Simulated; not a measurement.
# Si2Ni3Er, HSE06: a self-consistent calculation at fixed positions

Program: an electronic-structure code (development build), plane waves with its own PAW datasets. The cell is a known structure type with other elements put in, at an estimated volume. It was generated, and needn't be a real material.

## Input

Lengths are in Å, energies in eV and positions fractional. Keys for the starting density, mixing and convergence are left out.

```yaml
crystal:
  lattice:
    - [2.852045, 4.939886, 0.0]
    - [-2.852045, 4.939886, 0.0]
    - [0.0, 0.0, 3.14784]
  atoms:
    - { symbol: Si, position: [0.3333, 0.3334, 0.0] }
    - { symbol: Si, position: [0.6666, 0.6667, 0.0] }
    - { symbol: Ni, position: [0.5, 0.5, 0.5] }
    - { symbol: Ni, position: [0.5, 0.0, 0.5] }
    - { symbol: Ni, position: [0.0, 0.5, 0.5] }
    - { symbol: Er, position: [0.0, 0.0, 0.0] }
kpoints:
  mp_grid: { grid: [2, 2, 4], shift: [0, 0, 0] }
magnetization:
  spin_polarized: false
scf:
  occupations: { method: fermi_dirac }
hamiltonian:
  pseudopotentials: { kind: paw }
  xc: hse06
basis:
  ecutwfc: 420
```

## Result

The hybrid ran on the mesh above. Its free energy and density were then corrected to a 4×4×6 mesh, by adding the change that a PBE run showed between the two meshes.

- Free energy: -30872.8959 eV per cell, -5145.4826 eV per atom (its zero depends on the PAW datasets)
- Valence electrons: 84
- Spin: not polarised

Electrons near each atom are the smooth valence density's integral over a sphere (radii in Å: Si 1.40, Ni 1.38, Er 1.40). The spheres may overlap, only waves up to 11 Å⁻¹ are summed, and the values aren't ionic charges.

| Atom | Electrons |
|---|---|
| Si 1 | 3.79 |
| Si 2 | 3.79 |
| Ni 3 | 18.08 |
| Ni 4 | 18.08 |
| Ni 5 | 18.08 |
| Er 6 | 20.03 |

Long-wave Fourier components of the smooth valence density, as the integral over the cell of the density times exp(-iG·r), in electrons:

| h k l | d, Å | Re | Im |
|---|---|---|---|
| 0 1 0 | 4.940 | -0.26 | 0.00 |
| 1 0 0 | 4.940 | -0.26 | 0.00 |
| 1 1 0 | 4.940 | -0.26 | 0.00 |
| 0 0 1 | 3.148 | -24.4 | 0.00 |
| 1 -1 0 | 2.852 | 2.51 | 0.00 |
| 1 2 0 | 2.852 | 2.50 | 0.00 |
| 2 1 0 | 2.852 | 2.49 | 0.00 |
| 0 1 1 | 2.655 | 25.7 | 0.00 |
| 0 1 -1 | 2.655 | 25.7 | 0.00 |
| 1 0 1 | 2.655 | 25.7 | 0.00 |
| 1 0 -1 | 2.655 | 25.7 | 0.00 |
| 1 1 1 | 2.655 | 25.7 | 0.00 |
| 1 1 -1 | 2.655 | 25.7 | 0.00 |
| 0 2 0 | 2.470 | 49.0 | 0.00 |

This state isn't known to be the ground state. Spin polarisation was switched off, and a magnetic state may lie much lower.
